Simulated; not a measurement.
# I2B2In2H10, a composed functional: a self-consistent calculation at fixed positions

Program: an electronic-structure code (development build), plane waves with its own PAW datasets. The cell is a known structure type with other elements put in, at an estimated volume. It was generated, and needn't be a real material.

## Input

Lengths are in Å, energies in eV and positions fractional. Keys for the starting density, mixing and convergence are left out.

```yaml
crystal:
  lattice:
    - [3.793406, 3.352066, 0.0]
    - [3.793406, -3.352066, 0.0]
    - [0.0, 0.0, -9.384765]
  atoms:
    - { symbol: I, position: [0.65433, 0.34567, 0.15496] }
    - { symbol: I, position: [0.34567, 0.65433, 0.65496] }
    - { symbol: B, position: [0.8555, 0.1445, 0.9748] }
    - { symbol: B, position: [0.1445, 0.8555, 0.4748] }
    - { symbol: In, position: [0.1028, 0.8972, 0.0465] }
    - { symbol: In, position: [0.8972, 0.1028, 0.5465] }
    - { symbol: H, position: [0.97, 0.316, 0.908] }
    - { symbol: H, position: [0.03, 0.684, 0.408] }
    - { symbol: H, position: [0.684, 0.03, 0.908] }
    - { symbol: H, position: [0.316, 0.97, 0.408] }
    - { symbol: H, position: [0.212899, 0.787101, 0.951919] }
    - { symbol: H, position: [0.787101, 0.212899, 0.451919] }
    - { symbol: H, position: [0.011496, 0.7436, 0.116048] }
    - { symbol: H, position: [0.988504, 0.2564, 0.616048] }
    - { symbol: H, position: [0.2564, 0.988504, 0.116048] }
    - { symbol: H, position: [0.7436, 0.011496, 0.616048] }
kpoints:
  mp_grid: { grid: [4, 4, 2], shift: [0.0, 0.0, 0.0] }
magnetization:
  spin_polarized: false
scf:
  occupations: { method: fermi_dirac, width: 0.1003 }
  lower_state_search: "off"
hamiltonian:
  pseudopotentials: { kind: paw }
  xc:
    exchange: { pbe: { weight: 1.0, kappa: 1.243, mu: 0.2745 } }
    correlation: lda
basis:
  ecutwfc: 420
```

## Result

- Free energy: -27128.8654 eV per cell, -1695.5541 eV per atom (its zero depends on the PAW datasets)
- Energy extrapolated to zero smearing: -27128.7521 eV per cell
- Valence electrons: 76
- k-points at the start of the run: 14
- Spin: not polarised

Electrons near each atom are the smooth valence density's integral over a sphere (radii in Å: I 1.40, B 1.15, In 1.40, H 0.66). The spheres may overlap, only waves up to 11 Å⁻¹ are summed, and the values aren't ionic charges.

| Atom | Electrons |
|---|---|
| I 1 | 15.10 |
| I 2 | 15.10 |
| B 3 | 3.56 |
| B 4 | 3.56 |
| In 5 | 13.71 |
| In 6 | 13.71 |
| H 7 | 0.76 |
| H 8 | 0.76 |
| H 9 | 0.76 |
| H 10 | 0.76 |
| H 11 | 1.21 |
| H 12 | 1.21 |
| H 13 | 1.22 |
| H 14 | 1.22 |
| H 15 | 1.22 |
| H 16 | 1.22 |

Long-wave Fourier components of the smooth valence density, as its integral over the cell times exp(-iG·r), in electrons:

| h k l | d, Å | Re | Im |
|---|---|---|---|
| 0 1 0 | 5.024 | 6.99 | 0.00 |
| 1 0 0 | 5.024 | 6.99 | 0.00 |
| 0 0 2 | 4.692 | 14.2 | -33.9 |
| 0 1 1 | 4.429 | -12.0 | -2.64 |
| 0 1 -1 | 4.429 | 12.0 | -2.64 |
| 1 0 1 | 4.429 | 12.0 | 2.64 |
| 1 0 -1 | 4.429 | -12.0 | 2.64 |
| 1 1 0 | 3.793 | 46.4 | 0.00 |
| 0 1 2 | 3.429 | 18.5 | 4.62 |
| 0 1 -2 | 3.429 | 18.5 | -4.62 |
| 1 0 2 | 3.429 | 18.5 | 4.62 |
| 1 0 -2 | 3.429 | 18.5 | -4.62 |
| 1 -1 0 | 3.352 | -7.84 | 0.00 |
| 1 -1 1 | 3.157 | -24.4 | -23.6 |

This state isn't known to be the ground state.
